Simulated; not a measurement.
# TiSn2Cl6, r2SCANh: a self-consistent calculation at fixed positions

Program: an electronic-structure code (development build), plane waves with its own PAW datasets. The cell is a known structure type with other elements put in, at an estimated volume. It was generated, and needn't be a real material.

## Input

Lengths are in Å, energies in eV and positions fractional. Keys for the starting density, mixing and convergence are left out.

```yaml
crystal:
  lattice:
    - [0.0, 4.887468, 4.887468]
    - [4.887468, 0.0, 4.887468]
    - [4.887468, 4.887468, 0.0]
  atoms:
    - { symbol: Ti, position: [0.0, 0.0, 0.0] }
    - { symbol: Sn, position: [0.25, 0.25, 0.25] }
    - { symbol: Sn, position: [0.75, 0.75, 0.75] }
    - { symbol: Cl, position: [0.77, 0.23, 0.23] }
    - { symbol: Cl, position: [0.23, 0.77, 0.23] }
    - { symbol: Cl, position: [0.23, 0.77, 0.77] }
    - { symbol: Cl, position: [0.77, 0.23, 0.77] }
    - { symbol: Cl, position: [0.23, 0.23, 0.77] }
    - { symbol: Cl, position: [0.77, 0.77, 0.23] }
kpoints:
  mp_grid: { grid: [2, 2, 2], shift: [0, 0, 0] }
magnetization:
  spin_polarized: false
scf:
  occupations: { method: gaussian, width: 0.1547 }
hamiltonian:
  pseudopotentials: { kind: paw }
  xc: r2scanh
basis:
  ecutwfc: 500
```

## Result

The hybrid ran on the mesh above. Its free energy and density were then corrected to a 3×3×3 mesh, by adding the change that an r2SCAN run showed between the two meshes.

- Free energy: -21090.4692 eV per cell, -2343.3855 eV per atom (its zero depends on the PAW datasets)
- Valence electrons: 82
- k-points at the start of the run: 3
- Spin: not polarised

Electrons near each atom are the smooth valence density's integral over a sphere (radii in Å: Ti 1.40, Sn 1.40, Cl 1.28). The spheres may overlap, only waves up to 11 Å⁻¹ are summed, and the values aren't ionic charges.

| Atom | Electrons |
|---|---|
| Ti 1 | 11.60 |
| Sn 2 | 11.77 |
| Sn 3 | 11.77 |
| Cl 4 | 6.28 |
| Cl 5 | 6.28 |
| Cl 6 | 6.28 |
| Cl 7 | 6.28 |
| Cl 8 | 6.28 |
| Cl 9 | 6.28 |

Long-wave Fourier components of the smooth valence density, as its integral over the cell times exp(-iG·r), in electrons:

| h k l | d, Å | Re | Im |
|---|---|---|---|
| 0 0 1 | 5.644 | 14.3 | 0.00 |
| 0 1 0 | 5.644 | 14.3 | 0.00 |
| 1 0 0 | 5.644 | 14.3 | 0.00 |
| 1 1 1 | 5.644 | 14.3 | 0.00 |
| 0 1 1 | 4.888 | -0.82 | 0.00 |
| 1 0 1 | 4.888 | -0.82 | 0.00 |
| 1 1 0 | 4.888 | -0.82 | 0.00 |
| 0 1 -1 | 3.456 | 18.0 | 0.00 |
| 1 0 -1 | 3.456 | 18.0 | 0.00 |
| 1 1 2 | 3.456 | 18.0 | 0.00 |
| 1 2 1 | 3.456 | 18.0 | 0.00 |
| 1 -1 0 | 3.456 | 18.0 | 0.00 |
| 2 1 1 | 3.456 | 18.0 | 0.00 |
| 0 1 2 | 2.947 | 6.27 | 0.00 |

This state isn't known to be the ground state.
